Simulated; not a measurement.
# OCH, r2SCAN: a self-consistent calculation at fixed positions

Program: an electronic-structure code (development build), plane waves with its own PAW datasets. The system is an isolated atom, molecule or cluster in a periodic box.

## Input

Lengths are in Å, energies in eV and positions fractional. Keys for the starting density, mixing and convergence are left out.

```yaml
crystal:
  lattice:
    - [10.356878, 0.0, 0.0]
    - [0.0, 10.91755, 0.0]
    - [0.0, 0.0, 11.574019]
  atoms:
    - { symbol: O, position: [0.54197061, 0.550167763, 0.436913545] }
    - { symbol: C, position: [0.45802939, 0.51438627, 0.506585911], spin: 1.0 }
    - { symbol: H, position: [0.491886804, 0.449832237, 0.563086455] }
kpoints:
  mp_grid: { grid: [1, 1, 1], shift: [0.0, 0.0, 0.0] }
magnetization:
  spin_polarized: true
scf:
  occupations: { method: gaussian, width: 0.0266 }
hamiltonian:
  pseudopotentials: { kind: paw }
  xc: r2scan
basis:
  ecutwfc: 500
```

## Result

- Free energy: -832.6626 eV per cell, -277.5542 eV per atom (its zero depends on the PAW datasets)
- Energy extrapolated to zero smearing: -832.6626 eV per cell
- Valence electrons: 11
- k-points at the start of the run: 1
- Spin: collinear
- Total spin moment of the cell: about 1.0 μB

Electrons near each atom are the smooth valence density's integral over a sphere (radii in Å: O 0.95, C 1.06, H 0.66). The spheres may overlap, only waves up to 11 Å⁻¹ are summed, and the values aren't ionic charges. The spin moments are the program's own, from other spheres that don't overlap.

| Atom | Electrons | Spin moment, μB |
|---|---|---|
| O 1 | 5.81 | 0.20 |
| C 2 | 4.59 | 0.10 |
| H 3 | 0.94 | 0.06 |

Long-wave Fourier components of the smooth valence density, as its integral over the cell times exp(-iG·r), in electrons:

| h k l | d, Å | Re | Im |
|---|---|---|---|
| 0 0 1 | 11.574 | -10.1 | -1.86 |
| 0 1 0 | 10.918 | -10.3 | 1.97 |
| 1 0 0 | 10.357 | -10.2 | 0.51 |
| 0 1 1 | 7.942 | 10.3 | -0.08 |
| 0 1 -1 | 7.942 | 8.66 | -3.50 |
| 1 0 1 | 7.718 | 10.1 | 1.34 |
| 1 0 -1 | 7.718 | 8.73 | -2.14 |
| 1 1 0 | 7.514 | 9.14 | -2.27 |
| 1 -1 0 | 7.514 | 9.92 | 1.38 |
| 1 1 1 | 6.302 | -9.82 | 0.58 |
| 1 1 -1 | 6.302 | -7.07 | 3.42 |
| 1 -1 1 | 6.302 | -8.98 | -3.08 |
| 1 -1 -1 | 6.302 | -9.27 | 0.46 |
| 0 0 2 | 5.787 | 7.82 | 3.16 |

This state isn't known to be the ground state.
